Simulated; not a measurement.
# Al4Li9, PBE: a self-consistent calculation at fixed positions

Program: an electronic-structure code (development build), plane waves with its own PAW datasets. The cell is strained, with displaced atoms. It was generated, and needn't be a real material.

## Input

Lengths are in Å, energies in eV and positions fractional. Keys for the starting density, mixing and convergence are left out.

```yaml
crystal:
  lattice:
    - [-0.065702, 4.393632, 0.003933]
    - [9.534818, -2.334781, -0.044611]
    - [1.451653, -0.025307, -5.09245]
  atoms:
    - { symbol: Al, position: [0.843375, 0.723135, 0.224637] }
    - { symbol: Al, position: [0.145824, 0.306985, 0.806519] }
    - { symbol: Al, position: [0.379953, 0.759033, 0.945929] }
    - { symbol: Al, position: [0.61505, 0.24613, 0.03758] }
    - { symbol: Li, position: [0.964724, 0.995796, 0.981229] }
    - { symbol: Li, position: [0.917207, 0.838307, 0.666723] }
    - { symbol: Li, position: [0.081062, 0.157065, 0.426593] }
    - { symbol: Li, position: [0.273388, 0.468171, 0.182635] }
    - { symbol: Li, position: [0.725114, 0.528874, 0.85762] }
    - { symbol: Li, position: [0.272285, 0.616698, 0.545754] }
    - { symbol: Li, position: [0.663496, 0.370643, 0.456356] }
    - { symbol: Li, position: [0.522838, 0.932541, 0.295741] }
    - { symbol: Li, position: [0.578635, 0.08838, 0.641788] }
kpoints:
  mp_grid: { grid: [4, 2, 4], shift: [0.0, 0.0, 0.5] }
magnetization:
  spin_polarized: false
scf:
  occupations: { method: fermi_dirac }
  lower_state_search: "off"
hamiltonian:
  pseudopotentials: { kind: paw }
  xc: pbe
basis:
  ecutwfc: 420
```

## Result

- Free energy: -3993.0674 eV per cell, -307.1590 eV per atom (its zero depends on the PAW datasets)
- Energy extrapolated to zero smearing: -3992.9850 eV per cell
- Valence electrons: 39
- k-points at the start of the run: 16
- Spin: not polarised

Electrons near each atom are the smooth valence density's integral over a sphere (radii in Å: Al 1.40, Li 1.40). The spheres may overlap, only waves up to 11 Å⁻¹ are summed, and the values aren't ionic charges.

| Atom | Electrons |
|---|---|
| Al 1 | 2.03 |
| Al 2 | 2.08 |
| Al 3 | 2.04 |
| Al 4 | 2.08 |
| Li 5 | 2.75 |
| Li 6 | 2.79 |
| Li 7 | 2.70 |
| Li 8 | 2.70 |
| Li 9 | 2.70 |
| Li 10 | 2.72 |
| Li 11 | 2.73 |
| Li 12 | 2.67 |
| Li 13 | 2.69 |

Long-wave Fourier components of the smooth valence density, as its integral over the cell times exp(-iG·r), in electrons:

| h k l | d, Å | Re | Im |
|---|---|---|---|
| 0 1 0 | 9.124 | 0.12 | -0.28 |
| 0 0 1 | 5.086 | -1.08 | 0.69 |
| 0 1 1 | 5.085 | -0.80 | 1.47 |
| 0 2 0 | 4.562 | 1.58 | 0.46 |
| 1 -1 0 | 4.298 | 1.52 | 1.34 |
| 1 0 0 | 4.243 | -0.70 | 1.64 |
| 0 1 -1 | 3.994 | 0.15 | 0.89 |
| 0 2 1 | 3.993 | 3.38 | 1.00 |
| 1 -2 0 | 3.609 | 0.90 | 1.01 |
| 1 1 0 | 3.515 | 2.07 | 2.69 |
| 1 -1 -1 | 3.397 | -0.29 | -0.75 |
| 1 0 1 | 3.365 | -1.32 | 2.37 |
| 1 -2 -1 | 3.206 | -2.55 | -0.44 |
| 1 -1 1 | 3.179 | 5.81 | 0.30 |

This state isn't known to be the ground state.
